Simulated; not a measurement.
# NbCrF6, r2SCAN +U: a self-consistent calculation at fixed positions

Program: an electronic-structure code (development build), plane waves with its own PAW datasets. The cell is strained, with displaced atoms. It was generated, and needn't be a real material.

## Input

Lengths are in Å, energies in eV and positions fractional. Keys for the starting density, mixing and convergence are left out.

```yaml
crystal:
  lattice:
    - [0.065404, 5.597698, -0.027028]
    - [5.648509, 0.065404, -0.061773]
    - [2.904081, 2.85217, -4.195329]
  atoms:
    - { symbol: Nb, position: [0.012042, 0.996346, 0.989585] }
    - { symbol: Cr, position: [0.498936, 0.500854, 0.003595] }
    - { symbol: F, position: [0.251986, 0.251302, 0.992888] }
    - { symbol: F, position: [0.251157, 0.757745, 0.00058] }
    - { symbol: F, position: [0.746936, 0.755047, 0.008369] }
    - { symbol: F, position: [0.758834, 0.243562, 0.009592] }
    - { symbol: F, position: [0.222083, 0.223188, 0.56868] }
    - { symbol: F, position: [0.774348, 0.793031, 0.426536] }
kpoints:
  mp_grid: { grid: [4, 4, 4], shift: [0.5, 0.5, 0.5] }
magnetization:
  spin_polarized: true
scf:
  occupations: { method: fermi_dirac, width: 0.017 }
hamiltonian:
  pseudopotentials: { kind: paw }
  xc: r2scan
  hubbard:
    projectors: all-electron-ortho-atomic
    sites: [{ species: Cr, l: d, u_eff: 4.29 }]
basis:
  ecutwfc: 500
```

## Result

- Free energy: -12809.7745 eV per cell, -1601.2218 eV per atom (its zero depends on the PAW datasets)
- Energy extrapolated to zero smearing: -12809.7745 eV per cell
- Valence electrons: 69
- k-points at the start of the run: 32
- Spin: collinear
- Total spin moment of the cell: about 3.0 μB

Electrons near each atom are the smooth valence density's integral over a sphere (radii in Å: Nb 1.40, Cr 1.40, F 0.96). The spheres may overlap, only waves up to 11 Å⁻¹ are summed, and the values aren't ionic charges. The spin moments are the program's own, from other spheres that don't overlap.

| Atom | Electrons | Spin moment, μB |
|---|---|---|
| Nb 1 | 12.80 | -0.36 |
| Cr 2 | 13.11 | 3.15 |
| F 3 | 6.80 | -0.02 |
| F 4 | 6.86 | -0.04 |
| F 5 | 6.81 | -0.03 |
| F 6 | 6.81 | -0.03 |
| F 7 | 6.88 | 0.02 |
| F 8 | 6.83 | 0.02 |

Eigenvalues of the Hubbard occupation matrices (spin up; spin down):

- Cr 2 3d: 0.13 0.97 0.98 0.99 0.99; 0.02 0.02 0.05 0.05 0.10

Long-wave Fourier components of the smooth valence density, as its integral over the cell times exp(-iG·r), in electrons:

| h k l | d, Å | Re | Im |
|---|---|---|---|
| 0 1 1 | 4.717 | 1.81 | 0.92 |
| 1 0 1 | 4.660 | 2.61 | 0.12 |
| 0 1 0 | 4.621 | 1.43 | 0.11 |
| 1 0 0 | 4.620 | 0.10 | -0.69 |
| 0 0 1 | 4.150 | 33.3 | -0.31 |
| 1 1 1 | 4.021 | 31.4 | -1.00 |
| 1 -1 0 | 3.930 | 31.1 | 0.70 |
| 1 1 2 | 2.921 | 6.12 | -0.61 |
| 1 -1 -1 | 2.866 | 5.38 | -0.96 |
| 1 1 0 | 2.856 | 5.42 | -0.13 |
| 1 -1 1 | 2.841 | 6.01 | -0.19 |
| 0 2 1 | 2.823 | 4.51 | 0.38 |
| 2 0 1 | 2.798 | 4.45 | 0.75 |
| 0 1 2 | 2.506 | -7.96 | 1.40 |

This state isn't known to be the ground state.
